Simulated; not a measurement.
# Ti10N4Fe2, PBE: a self-consistent calculation at fixed positions

Program: an electronic-structure code (development build), plane waves with its own PAW datasets. The cell is disordered. It was generated, and needn't be a real material.

## Input

Lengths are in Å, energies in eV and positions fractional. Keys for the starting density, mixing and convergence are left out.

```yaml
crystal:
  lattice:
    - [5.551979, 0.018735, -0.269027]
    - [1.731556, 5.202878, -1.548509]
    - [0.26516, 0.804547, 6.892478]
  atoms:
    - { symbol: Ti, position: [0.483307, 0.745223, 0.088577] }
    - { symbol: Ti, position: [0.071935, 0.963222, 0.648986] }
    - { symbol: "N", position: [0.792777, 0.403362, 0.98894] }
    - { symbol: "N", position: [0.33304, 0.484491, 0.930942] }
    - { symbol: "N", position: [0.78433, 0.458179, 0.420898] }
    - { symbol: "N", position: [0.015695, 0.5377, 0.505043] }
    - { symbol: Ti, position: [0.010368, 0.753373, 0.294106] }
    - { symbol: Ti, position: [0.405271, 0.476675, 0.443359] }
    - { symbol: Ti, position: [0.199748, 0.13055, 0.361623] }
    - { symbol: Ti, position: [0.580074, 0.152403, 0.687235] }
    - { symbol: Ti, position: [0.956811, 0.782125, 0.933937] }
    - { symbol: Ti, position: [0.234, 0.183983, 0.006584] }
    - { symbol: Ti, position: [0.665128, 0.578392, 0.73341] }
    - { symbol: Ti, position: [0.762527, 0.180179, 0.19403] }
    - { symbol: Fe, position: [0.589023, 0.809102, 0.429126] }
    - { symbol: Fe, position: [0.12515, 0.377168, 0.722571] }
kpoints:
  mp_grid: { grid: [4, 4, 3], shift: [0.0, 0.5, 0.0] }
magnetization:
  spin_polarized: false
scf:
  occupations: { method: gaussian, width: 0.2493 }
  lower_state_search: "off"
hamiltonian:
  pseudopotentials: { kind: paw }
  xc: pbe
basis:
  ecutwfc: 420
```

## Result

- Free energy: -35491.8695 eV per cell, -2218.2418 eV per atom (its zero depends on the PAW datasets)
- Energy extrapolated to zero smearing: -35491.6167 eV per cell
- Valence electrons: 172
- k-points at the start of the run: 24
- Spin: not polarised

Electrons near each atom are the smooth valence density's integral over a sphere (radii in Å: Ti 1.40, N 1.02, Fe 1.40). The spheres may overlap, only waves up to 11 Å⁻¹ are summed, and the values aren't ionic charges.

| Atom | Electrons |
|---|---|
| Ti 1 | 11.24 |
| Ti 2 | 11.15 |
| N 3 | 4.72 |
| N 4 | 4.84 |
| N 5 | 5.04 |
| N 6 | 5.06 |
| Ti 7 | 11.39 |
| Ti 8 | 11.53 |
| Ti 9 | 11.41 |
| Ti 10 | 11.12 |
| Ti 11 | 11.25 |
| Ti 12 | 11.19 |
| Ti 13 | 11.34 |
| Ti 14 | 11.26 |
| Fe 15 | 16.34 |
| Fe 16 | 16.71 |

Long-wave Fourier components of the smooth valence density, as its integral over the cell times exp(-iG·r), in electrons:

| h k l | d, Å | Re | Im |
|---|---|---|---|
| 0 0 1 | 6.857 | -14.0 | 3.53 |
| 0 1 0 | 5.331 | -7.44 | 1.94 |
| 1 0 0 | 5.262 | 3.59 | -3.38 |
| 0 1 -1 | 4.572 | -9.86 | 9.51 |
| 1 1 0 | 4.548 | -12.2 | -6.83 |
| 1 0 1 | 4.262 | 10.7 | 5.95 |
| 1 0 -1 | 4.093 | 1.50 | -8.17 |
| 1 1 -1 | 3.975 | 10.6 | 11.3 |
| 0 1 1 | 3.920 | 13.1 | -15.6 |
| 1 1 1 | 3.630 | 0.18 | -7.40 |
| 0 0 2 | 3.429 | 0.59 | 6.83 |
| 1 -1 0 | 3.257 | 19.7 | 2.92 |
| 0 1 -2 | 3.116 | 10.1 | 22.2 |
| 1 -1 1 | 3.092 | 0.56 | 1.07 |

This state isn't known to be the ground state.
